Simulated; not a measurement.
# Bi2Cl4Cu2S2, PBE: a self-consistent calculation at fixed positions

Program: an electronic-structure code (development build), plane waves with its own PAW datasets. The cell matches entry 1537244 of the Crystallography Open Database, at 1.046 times its volume per atom.

## Input

Lengths are in Å, energies in eV and positions fractional. Keys for the starting density, mixing and convergence are left out.

```yaml
crystal:
  lattice:
    - [4.028964, 0.0, 0.0]
    - [2.014482, -6.489586, 0.0]
    - [0.0, 0.0, -8.726884]
  atoms:
    - { symbol: Bi, position: [0.2997, 0.4006, 0.75] }
    - { symbol: Bi, position: [0.7003, 0.5994, 0.25] }
    - { symbol: Cl, position: [0.35239, 0.29522, 0.43825] }
    - { symbol: Cl, position: [0.64761, 0.70478, 0.93825] }
    - { symbol: Cl, position: [0.64761, 0.70478, 0.56175] }
    - { symbol: Cl, position: [0.35239, 0.29522, 0.06175] }
    - { symbol: Cu, position: [0.0, 0.0, 0.5] }
    - { symbol: Cu, position: [0.0, 0.0, 0.0] }
    - { symbol: S, position: [0.93727, 0.12546, 0.75] }
    - { symbol: S, position: [0.06273, 0.87454, 0.25] }
kpoints:
  mp_grid: { grid: [5, 3, 2], shift: [0.5, 0.0, 0.0] }
magnetization:
  spin_polarized: false
scf:
  occupations: { method: fermi_dirac }
  lower_state_search: "off"
hamiltonian:
  pseudopotentials: { kind: paw }
  xc: pbe
basis:
  ecutwfc: 420
```

## Result

- Free energy: -44171.2755 eV per cell, -4417.1275 eV per atom (its zero depends on the PAW datasets)
- Energy extrapolated to zero smearing: -44171.2732 eV per cell
- Valence electrons: 108
- k-points at the start of the run: 16
- Spin: not polarised

Electrons near each atom are the smooth valence density's integral over a sphere (radii in Å: Bi 1.40, Cl 1.28, Cu 1.40, S 1.32). The spheres may overlap, only waves up to 11 Å⁻¹ are summed, and the values aren't ionic charges.

| Atom | Electrons |
|---|---|
| Bi 1 | 12.56 |
| Bi 2 | 12.56 |
| Cl 3 | 6.17 |
| Cl 4 | 6.17 |
| Cl 5 | 6.17 |
| Cl 6 | 6.17 |
| Cu 7 | 18.29 |
| Cu 8 | 18.29 |
| S 9 | 5.35 |
| S 10 | 5.35 |

Long-wave Fourier components of the smooth valence density, as its integral over the cell times exp(-iG·r), in electrons:

| h k l | d, Å | Re | Im |
|---|---|---|---|
| 0 1 0 | 6.490 | 15.4 | 0.00 |
| 0 1 1 | 5.207 | 11.9 | 0.00 |
| 0 1 -1 | 5.207 | -11.9 | 0.00 |
| 0 0 2 | 4.363 | 18.5 | 0.00 |
| 1 0 0 | 3.848 | 21.6 | 0.00 |
| 1 1 0 | 3.848 | 21.6 | 0.00 |
| 0 1 2 | 3.621 | 38.0 | 0.00 |
| 0 1 -2 | 3.621 | 38.0 | 0.00 |
| 1 0 1 | 3.521 | 9.51 | 0.00 |
| 1 0 -1 | 3.521 | -9.51 | 0.00 |
| 1 1 1 | 3.521 | -9.51 | 0.00 |
| 1 1 -1 | 3.521 | 9.51 | 0.00 |
| 0 2 0 | 3.245 | 22.2 | 0.00 |
| 0 2 1 | 3.041 | -6.78 | 0.00 |

This state isn't known to be the ground state.
